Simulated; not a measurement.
# O6LiBa2Mo, a composed functional: a self-consistent calculation at fixed positions

Program: an electronic-structure code (development build), plane waves with its own PAW datasets. The cell is a known structure type with other elements put in, at an estimated volume. It was generated, and needn't be a real material.

## Input

Lengths are in Å, energies in eV and positions fractional. Keys for the starting density, mixing and convergence are left out.

```yaml
crystal:
  lattice:
    - [0.0, 5.688795, 0.0]
    - [5.688795, 0.0, 0.0]
    - [2.844398, 2.844398, -4.027725]
  atoms:
    - { symbol: O, position: [0.275, 0.211, 0.0] }
    - { symbol: O, position: [0.211, 0.725, 0.0] }
    - { symbol: O, position: [0.725, 0.789, 0.0] }
    - { symbol: O, position: [0.789, 0.275, 0.0] }
    - { symbol: Li, position: [0.5, 0.5, 0.0] }
    - { symbol: Ba, position: [0.75, 0.25, 0.5] }
    - { symbol: Ba, position: [0.25, 0.75, 0.5] }
    - { symbol: Mo, position: [0.0, 0.0, 0.0] }
    - { symbol: O, position: [0.223, 0.223, 0.554] }
    - { symbol: O, position: [0.777, 0.777, 0.446] }
kpoints:
  mp_grid: { grid: [2, 2, 3], shift: [0, 0, 0] }
magnetization:
  spin_polarized: false
scf:
  occupations: { method: fermi_dirac }
hamiltonian:
  pseudopotentials: { kind: paw }
  xc:
    exchange: pbe
    correlation: pbe
    exx: [{ coeff: 0.22, omega: 0.955 }, { coeff: 0.113 }]
basis:
  ecutwfc: 420
```

## Result

The hybrid ran on the mesh above. Its free energy and density were then corrected to a 4×4×5 mesh, by adding the change that a PBE run showed between the two meshes.

- Free energy: -20478.4660 eV per cell, -2047.8466 eV per atom (its zero depends on the PAW datasets)
- Valence electrons: 73
- k-points at the start of the run: 8
- Spin: not polarised

Electrons near each atom are the smooth valence density's integral over a sphere (radii in Å: O 0.95, Li 1.40, Ba 1.40, Mo 1.40). The spheres may overlap, only waves up to 11 Å⁻¹ are summed, and the values aren't ionic charges.

| Atom | Electrons |
|---|---|
| O 1 | 5.67 |
| O 2 | 5.67 |
| O 3 | 5.67 |
| O 4 | 5.67 |
| Li 5 | 3.24 |
| Ba 6 | 7.42 |
| Ba 7 | 7.42 |
| Mo 8 | 14.02 |
| O 9 | 5.78 |
| O 10 | 5.78 |

Long-wave Fourier components of the smooth valence density, as its integral over the cell times exp(-iG·r), in electrons:

| h k l | d, Å | Re | Im |
|---|---|---|---|
| 0 1 1 | 4.647 | 10.7 | 0.00 |
| 1 0 0 | 4.647 | 10.7 | 0.00 |
| 0 1 0 | 4.647 | 10.7 | 0.00 |
| 1 0 1 | 4.647 | 10.7 | 0.00 |
| 0 0 1 | 4.028 | 12.1 | 0.00 |
| 1 1 1 | 4.023 | 10.7 | 0.00 |
| 1 -1 0 | 4.023 | 10.7 | 0.00 |
| 1 1 0 | 2.846 | 6.21 | 0.00 |
| 1 1 2 | 2.846 | 6.22 | 0.00 |
| 1 -1 1 | 2.846 | 6.22 | 0.00 |
| 1 -1 -1 | 2.846 | 6.22 | 0.00 |
| 0 2 1 | 2.844 | 7.84 | 0.00 |
| 2 0 1 | 2.844 | 7.84 | 0.00 |
| 0 1 2 | 2.428 | 1.02 | 0.00 |

This state isn't known to be the ground state.
